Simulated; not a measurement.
# Be8B2, PBE: a self-consistent calculation at fixed positions

Program: an electronic-structure code (development build), plane waves with its own PAW datasets. The cell matches entry 1511458 of the Crystallography Open Database, at 1.002 times its volume per atom.

## Input

Lengths are in Å, energies in eV and positions fractional. Keys for the starting density, mixing and convergence are left out.

```yaml
crystal:
  lattice:
    - [3.371476, 0.0, 0.0]
    - [0.0, 3.371476, 0.0]
    - [0.0, 0.0, 7.055181]
  atoms:
    - { symbol: Be, position: [0.0, 0.0, 0.0] }
    - { symbol: Be, position: [0.5, 0.5, 0.0] }
    - { symbol: Be, position: [0.0, 0.5, 0.481] }
    - { symbol: Be, position: [0.5, 0.0, 0.519] }
    - { symbol: B, position: [0.0, 0.5, 0.169] }
    - { symbol: B, position: [0.5, 0.0, 0.831] }
    - { symbol: Be, position: [0.0, 0.0, 0.304] }
    - { symbol: Be, position: [0.5, 0.5, 0.304] }
    - { symbol: Be, position: [0.5, 0.5, 0.696] }
    - { symbol: Be, position: [0.0, 0.0, 0.696] }
kpoints:
  mp_grid: { grid: [5, 5, 3], shift: [0.0, 0.0, 0.0] }
magnetization:
  spin_polarized: false
scf:
  occupations: { method: fermi_dirac }
  lower_state_search: "off"
hamiltonian:
  pseudopotentials: { kind: paw }
  xc: pbe
basis:
  ecutwfc: 420
```

## Result

- Free energy: -1054.1643 eV per cell, -105.4164 eV per atom (its zero depends on the PAW datasets)
- Energy extrapolated to zero smearing: -1054.1523 eV per cell
- Valence electrons: 22
- k-points at the start of the run: 12
- Spin: not polarised

Electrons near each atom are the smooth valence density's integral over a sphere (radii in Å: Be 1.31, B 1.15). The spheres may overlap, only waves up to 11 Å⁻¹ are summed, and the values aren't ionic charges.

| Atom | Electrons |
|---|---|
| Be 1 | 2.36 |
| Be 2 | 2.36 |
| Be 3 | 2.47 |
| Be 4 | 2.47 |
| B 5 | 3.15 |
| B 6 | 3.15 |
| Be 7 | 2.56 |
| Be 8 | 2.56 |
| Be 9 | 2.56 |
| Be 10 | 2.56 |

Long-wave Fourier components of the smooth valence density, as its integral over the cell times exp(-iG·r), in electrons:

| h k l | d, Å | Re | Im |
|---|---|---|---|
| 0 0 1 | 7.055 | 0.42 | 0.00 |
| 0 0 2 | 3.528 | -1.21 | 0.00 |
| 0 1 1 | 3.042 | 0.00 | 2.77 |
| 0 1 -1 | 3.042 | 0.00 | -2.77 |
| 1 0 1 | 3.042 | 0.00 | -2.77 |
| 1 0 -1 | 3.042 | 0.00 | 2.77 |
| 0 1 2 | 2.437 | 0.00 | 1.53 |
| 0 1 -2 | 2.437 | 0.00 | -1.53 |
| 1 0 2 | 2.437 | 0.00 | -1.53 |
| 1 0 -2 | 2.437 | 0.00 | 1.53 |
| 1 1 0 | 2.384 | -0.74 | 0.00 |
| 1 -1 0 | 2.384 | -0.74 | 0.00 |
| 0 0 3 | 2.352 | -1.01 | 0.00 |
| 1 1 1 | 2.259 | -0.23 | 0.00 |

This state isn't known to be the ground state.
